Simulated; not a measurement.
# O6Ba2Mn2, a composed functional: a self-consistent calculation at fixed positions

Program: an electronic-structure code (development build), plane waves with its own PAW datasets. The cell is strained, with displaced atoms. It was generated, and needn't be a real material.

## Input

Lengths are in Å, energies in eV and positions fractional. Keys for the starting density, mixing and convergence are left out.

```yaml
crystal:
  lattice:
    - [5.652844, 0.017935, 0.056465]
    - [-2.81089, 4.913768, 0.00426]
    - [0.047704, 0.031697, 4.791625]
  atoms:
    - { symbol: O, position: [0.159649, 0.311596, 0.251931] }
    - { symbol: O, position: [0.829651, 0.132794, 0.733801] }
    - { symbol: O, position: [0.754854, 0.857224, 0.324239] }
    - { symbol: O, position: [0.829796, 0.685037, 0.781921] }
    - { symbol: O, position: [0.152084, 0.842766, 0.241098] }
    - { symbol: O, position: [0.30285, 0.144591, 0.784383] }
    - { symbol: Ba, position: [0.27516, 0.666164, 0.732535] }
    - { symbol: Ba, position: [0.669445, 0.363975, 0.209259] }
    - { symbol: Mn, position: [0.962255, 0.992132, 0.966702] }
    - { symbol: Mn, position: [0.050269, 0.991621, 0.500603] }
kpoints:
  mp_grid: { grid: [2, 2, 2], shift: [0, 0, 0] }
magnetization:
  spin_polarized: false
scf:
  occupations: { method: fermi_dirac }
hamiltonian:
  pseudopotentials: { kind: paw }
  xc: { exchange: pbesol, correlation: pbesol, exx: { coeff: 0.055 } }
basis:
  ecutwfc: 420
```

## Result

The hybrid ran on the mesh above. Its free energy and density were then corrected to a 4×4×4 mesh, by adding the change that a PBEsol run showed between the two meshes.

- Free energy: -22849.7333 eV per cell, -2284.9733 eV per atom (its zero depends on the PAW datasets)
- Valence electrons: 86
- k-points at the start of the run: 8
- Spin: not polarised

Electrons near each atom are the smooth valence density's integral over a sphere (radii in Å: O 0.95, Ba 1.40, Mn 1.40). The spheres may overlap, only waves up to 11 Å⁻¹ are summed, and the values aren't ionic charges.

| Atom | Electrons |
|---|---|
| O 1 | 5.58 |
| O 2 | 5.66 |
| O 3 | 5.72 |
| O 4 | 5.71 |
| O 5 | 5.70 |
| O 6 | 5.68 |
| Ba 7 | 7.40 |
| Ba 8 | 7.39 |
| Mn 9 | 16.37 |
| Mn 10 | 16.71 |

Long-wave Fourier components of the smooth valence density, as its integral over the cell times exp(-iG·r), in electrons:

| h k l | d, Å | Re | Im |
|---|---|---|---|
| 0 1 0 | 4.922 | 27.1 | 2.38 |
| 1 0 0 | 4.915 | 30.0 | -0.95 |
| 1 -1 0 | 4.889 | 27.2 | -5.23 |
| 0 0 1 | 4.791 | 0.11 | 3.10 |
| 1 0 1 | 3.472 | -0.72 | 5.73 |
| 0 1 1 | 3.456 | -3.18 | 1.40 |
| 1 -1 1 | 3.440 | -2.01 | 0.78 |
| 0 1 -1 | 3.411 | -0.89 | -5.98 |
| 1 -1 -1 | 3.404 | 1.42 | 1.10 |
| 1 0 -1 | 3.390 | -0.11 | 3.34 |
| 1 1 0 | 2.845 | 17.6 | 2.90 |
| 1 -2 0 | 2.830 | 16.4 | -1.29 |
| 2 -1 0 | 2.826 | 15.4 | 2.96 |
| 1 1 1 | 2.470 | -0.38 | 4.09 |

This state isn't known to be the ground state.
